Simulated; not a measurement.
# Sn4Yb, PBE: a self-consistent calculation at fixed positions

Program: an electronic-structure code (development build), plane waves with its own PAW datasets. The cell is a known structure type with other elements put in, then strained and with its atoms displaced. It was generated, and needn't be a real material.

## Input

Lengths are in Å, energies in eV and positions fractional. Keys for the starting density, mixing and convergence are left out.

```yaml
crystal:
  lattice:
    - [-0.015602, 4.837329, -0.226695]
    - [5.018796, -0.015602, -0.059793]
    - [2.574006, 2.685393, -5.982953]
  atoms:
    - { symbol: Sn, position: [0.407615, 0.416101, 0.260904] }
    - { symbol: Sn, position: [0.669706, 0.673643, 0.704407] }
    - { symbol: Yb, position: [0.978729, 0.980673, 0.986514] }
    - { symbol: Sn, position: [0.715233, 0.283153, 0.542586] }
    - { symbol: Sn, position: [0.242687, 0.766664, 0.499434] }
kpoints:
  mp_grid: { grid: [4, 4, 3], shift: [0.5, 0.0, 0.0] }
magnetization:
  spin_polarized: false
scf:
  occupations: { method: fermi_dirac }
hamiltonian:
  pseudopotentials: { kind: paw }
  xc: pbe
basis:
  ecutwfc: 420
```

## Result

- Free energy: -37890.2375 eV per cell, -7578.0475 eV per atom (its zero depends on the PAW datasets)
- Energy extrapolated to zero smearing: -37890.1727 eV per cell
- Valence electrons: 80
- k-points at the start of the run: 24
- Spin: not polarised

Electrons near each atom are the smooth valence density's integral over a sphere (radii in Å: Sn 1.40, Yb 1.40). The spheres may overlap, only waves up to 11 Å⁻¹ are summed, and the values aren't ionic charges.

| Atom | Electrons |
|---|---|
| Sn 1 | 12.33 |
| Sn 2 | 12.56 |
| Yb 3 | 21.93 |
| Sn 4 | 12.43 |
| Sn 5 | 12.47 |

Long-wave Fourier components of the smooth valence density, as its integral over the cell times exp(-iG·r), in electrons:

| h k l | d, Å | Re | Im |
|---|---|---|---|
| 0 0 1 | 5.819 | -6.36 | 4.42 |
| 0 1 1 | 4.650 | 10.7 | 5.17 |
| 1 0 1 | 4.610 | 5.37 | 6.06 |
| 0 1 0 | 4.567 | 4.24 | 6.73 |
| 1 0 0 | 4.313 | 3.56 | 5.79 |
| 1 -1 0 | 3.491 | 18.7 | -4.26 |
| 1 1 1 | 3.462 | 15.3 | 1.44 |
| 1 0 2 | 3.171 | 34.6 | 4.30 |
| 0 1 2 | 3.107 | 26.3 | 6.06 |
| 1 1 2 | 3.093 | 26.2 | 3.78 |
| 1 -1 1 | 3.063 | 30.3 | 3.82 |
| 0 1 -1 | 3.033 | 27.8 | -4.57 |
| 1 -1 -1 | 2.929 | 27.2 | 5.30 |
| 0 0 2 | 2.910 | 16.1 | -4.48 |

This state isn't known to be the ground state.
